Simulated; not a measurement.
# Cr2WO6Mg, a composed functional: a self-consistent calculation at fixed positions

Program: an electronic-structure code (development build), plane waves with its own PAW datasets. The cell is a known structure type with other elements put in, at an estimated volume. It was generated, and needn't be a real material.

## Input

Lengths are in Å, energies in eV and positions fractional. Keys for the starting density, mixing and convergence are left out.

```yaml
crystal:
  lattice:
    - [0.0, 3.561332, 3.561332]
    - [3.561332, 0.0, 3.561332]
    - [3.561332, 3.561332, 0.0]
  atoms:
    - { symbol: Cr, position: [0.25, 0.25, 0.25] }
    - { symbol: Cr, position: [0.75, 0.75, 0.75] }
    - { symbol: W, position: [0.0, 0.0, 0.0] }
    - { symbol: O, position: [0.7575, 0.2425, 0.2425] }
    - { symbol: O, position: [0.2425, 0.7575, 0.2425] }
    - { symbol: O, position: [0.2425, 0.7575, 0.7575] }
    - { symbol: O, position: [0.7575, 0.2425, 0.7575] }
    - { symbol: O, position: [0.2425, 0.2425, 0.7575] }
    - { symbol: O, position: [0.7575, 0.7575, 0.2425] }
    - { symbol: Mg, position: [0.5, 0.5, 0.5] }
kpoints:
  mp_grid: { grid: [5, 5, 5], shift: [0.0, 0.0, 0.0] }
magnetization:
  spin_polarized: false
scf:
  occupations: { method: methfessel_paxton, width: 0.2548 }
  lower_state_search: "off"
hamiltonian:
  pseudopotentials: { kind: paw }
  xc: { exchange: r2scan, correlation: pbe }
basis:
  ecutwfc: 500
```

## Result

- Free energy: -22488.8802 eV per cell, -2248.8880 eV per atom (its zero depends on the PAW datasets)
- Energy extrapolated to zero smearing: -22488.8898 eV per cell
- Valence electrons: 88
- k-points at the start of the run: 10
- Spin: not polarised

Electrons near each atom are the smooth valence density's integral over a sphere (radii in Å: Cr 1.40, W 1.40, O 0.95, Mg 1.40). The spheres may overlap, only waves up to 11 Å⁻¹ are summed, and the values aren't ionic charges.

| Atom | Electrons |
|---|---|
| Cr 1 | 12.70 |
| Cr 2 | 12.70 |
| W 3 | 16.57 |
| O 4 | 6.05 |
| O 5 | 6.05 |
| O 6 | 6.05 |
| O 7 | 6.05 |
| O 8 | 6.05 |
| O 9 | 6.05 |
| Mg 10 | 12.07 |

Long-wave Fourier components of the smooth valence density, as its integral over the cell times exp(-iG·r), in electrons:

| h k l | d, Å | Re | Im |
|---|---|---|---|
| 0 0 1 | 4.112 | 2.78 | 0.00 |
| 0 1 0 | 4.112 | 2.78 | 0.00 |
| 1 0 0 | 4.112 | 2.78 | 0.00 |
| 1 1 1 | 4.112 | 2.78 | 0.00 |
| 0 1 1 | 3.561 | 5.72 | 0.00 |
| 1 0 1 | 3.561 | 5.72 | 0.00 |
| 1 1 0 | 3.561 | 5.72 | 0.00 |
| 0 1 -1 | 2.518 | 21.0 | 0.00 |
| 1 0 -1 | 2.518 | 21.0 | 0.00 |
| 1 1 2 | 2.518 | 21.0 | 0.00 |
| 1 2 1 | 2.518 | 21.0 | 0.00 |
| 1 -1 0 | 2.518 | 21.0 | 0.00 |
| 2 1 1 | 2.518 | 21.0 | 0.00 |
| 1 2 2 | 2.148 | -1.84 | 0.00 |

This state isn't known to be the ground state.
